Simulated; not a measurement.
# Ba2CaMgO6, r2SCAN: a self-consistent calculation at fixed positions

Program: an electronic-structure code (development build), plane waves with its own PAW datasets. The cell is a known structure type with other elements put in, then strained and with its atoms displaced. It was generated, and needn't be a real material.

## Input

Lengths are in Å, energies in eV and positions fractional. Keys for the starting density, mixing and convergence are left out.

```yaml
crystal:
  lattice:
    - [-0.012611, 3.975706, 3.924271]
    - [3.949765, -0.002833, 3.914492]
    - [3.940238, 3.9564, 0.006694]
  atoms:
    - { symbol: Ba, position: [0.24862, 0.259729, 0.257807] }
    - { symbol: Ba, position: [0.748862, 0.754461, 0.767188] }
    - { symbol: Ca, position: [0.011007, 0.993288, 0.990806] }
    - { symbol: Mg, position: [0.517694, 0.469227, 0.49885] }
    - { symbol: O, position: [0.745889, 0.295483, 0.235721] }
    - { symbol: O, position: [0.242467, 0.723739, 0.296334] }
    - { symbol: O, position: [0.280131, 0.752262, 0.684038] }
    - { symbol: O, position: [0.698171, 0.293156, 0.729024] }
    - { symbol: O, position: [0.215649, 0.276662, 0.745029] }
    - { symbol: O, position: [0.675976, 0.727103, 0.291735] }
kpoints:
  mp_grid: { grid: [4, 4, 4], shift: [0.0, 0.0, 0.5] }
magnetization:
  spin_polarized: false
scf:
  occupations: { method: fermi_dirac, width: 0.0269 }
  lower_state_search: "off"
hamiltonian:
  pseudopotentials: { kind: paw }
  xc: r2scan
basis:
  ecutwfc: 500
```

## Result

- Free energy: -19088.0455 eV per cell, -1908.8046 eV per atom (its zero depends on the PAW datasets)
- Energy extrapolated to zero smearing: -19088.0255 eV per cell
- Valence electrons: 76
- k-points at the start of the run: 32
- Spin: not polarised

Electrons near each atom are the smooth valence density's integral over a sphere (radii in Å: Ba 1.40, Ca 1.40, Mg 1.40, O 0.95). The spheres may overlap, only waves up to 11 Å⁻¹ are summed, and the values aren't ionic charges.

| Atom | Electrons |
|---|---|
| Ba 1 | 7.46 |
| Ba 2 | 7.46 |
| Ca 3 | 9.35 |
| Mg 4 | 13.04 |
| O 5 | 5.69 |
| O 6 | 5.61 |
| O 7 | 5.59 |
| O 8 | 5.70 |
| O 9 | 5.68 |
| O 10 | 5.63 |

Long-wave Fourier components of the smooth valence density, as its integral over the cell times exp(-iG·r), in electrons:

| h k l | d, Å | Re | Im |
|---|---|---|---|
| 1 0 0 | 4.571 | -4.67 | -0.17 |
| 0 1 0 | 4.556 | -6.35 | -1.12 |
| 1 1 1 | 4.552 | -5.82 | -1.02 |
| 0 0 1 | 4.541 | -6.00 | 0.32 |
| 1 0 1 | 3.967 | 15.1 | 2.83 |
| 0 1 1 | 3.951 | 15.2 | -0.13 |
| 1 1 0 | 3.916 | 15.5 | -3.34 |
| 1 -1 0 | 2.808 | 9.98 | -1.92 |
| 2 1 1 | 2.793 | 11.7 | -7.87 |
| 1 1 2 | 2.792 | 10.8 | -1.10 |
| 1 0 -1 | 2.783 | 11.1 | 0.34 |
| 0 1 -1 | 2.781 | 10.0 | -2.98 |
| 1 2 1 | 2.780 | 10.4 | 0.87 |
| 2 0 1 | 2.395 | 0.53 | 1.56 |

This state isn't known to be the ground state.
